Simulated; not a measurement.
# TaF3, PBE: a self-consistent calculation at fixed positions

Program: an electronic-structure code (development build), plane waves with its own PAW datasets. The cell is strained, with displaced atoms. It was generated, and needn't be a real material.

## Input

Lengths are in Å, energies in eV and positions fractional. Keys for the starting density, mixing and convergence are left out.

```yaml
crystal:
  lattice:
    - [3.852449, 0.182421, 0.045192]
    - [0.182421, 3.82986, -0.032316]
    - [0.045192, -0.032316, 3.893022]
  atoms:
    - { symbol: Ta, position: [0.999884, 0.008188, 0.007628] }
    - { symbol: F, position: [0.495114, 0.9894, 0.986397] }
    - { symbol: F, position: [0.013247, 0.50437, 0.01277] }
    - { symbol: F, position: [0.999443, 0.00353, 0.49024] }
kpoints:
  mp_grid: { grid: [5, 5, 5], shift: [0.5, 0.0, 0.5] }
magnetization:
  spin_polarized: false
scf:
  occupations: { method: fermi_dirac }
  lower_state_search: "off"
hamiltonian:
  pseudopotentials: { kind: paw }
  xc: pbe
basis:
  ecutwfc: 420
```

## Result

- Free energy: -12357.4144 eV per cell, -3089.3536 eV per atom (its zero depends on the PAW datasets)
- Energy extrapolated to zero smearing: -12357.3714 eV per cell
- Valence electrons: 34
- k-points at the start of the run: 63
- Spin: not polarised

Electrons near each atom are the smooth valence density's integral over a sphere (radii in Å: Ta 1.40, F 0.96). The spheres may overlap, only waves up to 11 Å⁻¹ are summed, and the values aren't ionic charges.

| Atom | Electrons |
|---|---|
| Ta 1 | 12.44 |
| F 2 | 6.86 |
| F 3 | 6.87 |
| F 4 | 6.86 |

Long-wave Fourier components of the smooth valence density, as its integral over the cell times exp(-iG·r), in electrons:

| h k l | d, Å | Re | Im |
|---|---|---|---|
| 0 0 1 | 3.892 | 14.4 | -0.74 |
| 1 0 0 | 3.839 | 14.3 | -0.65 |
| 0 1 0 | 3.817 | 14.2 | 0.01 |
| 1 1 0 | 2.845 | 1.04 | -0.35 |
| 1 0 1 | 2.767 | 0.79 | -2.08 |
| 0 1 -1 | 2.750 | 0.82 | 0.04 |
| 0 1 1 | 2.700 | 0.64 | 0.54 |
| 1 0 -1 | 2.700 | 0.70 | 0.85 |
| 1 -1 0 | 2.586 | 0.48 | 0.87 |
| 1 1 1 | 2.302 | -8.88 | -0.63 |
| 1 1 -1 | 2.292 | -8.99 | 0.44 |
| 1 -1 1 | 2.183 | -8.77 | 0.00 |
| 1 -1 -1 | 2.126 | -8.71 | 0.96 |
| 0 0 2 | 1.946 | 14.8 | 0.20 |

This state isn't known to be the ground state.
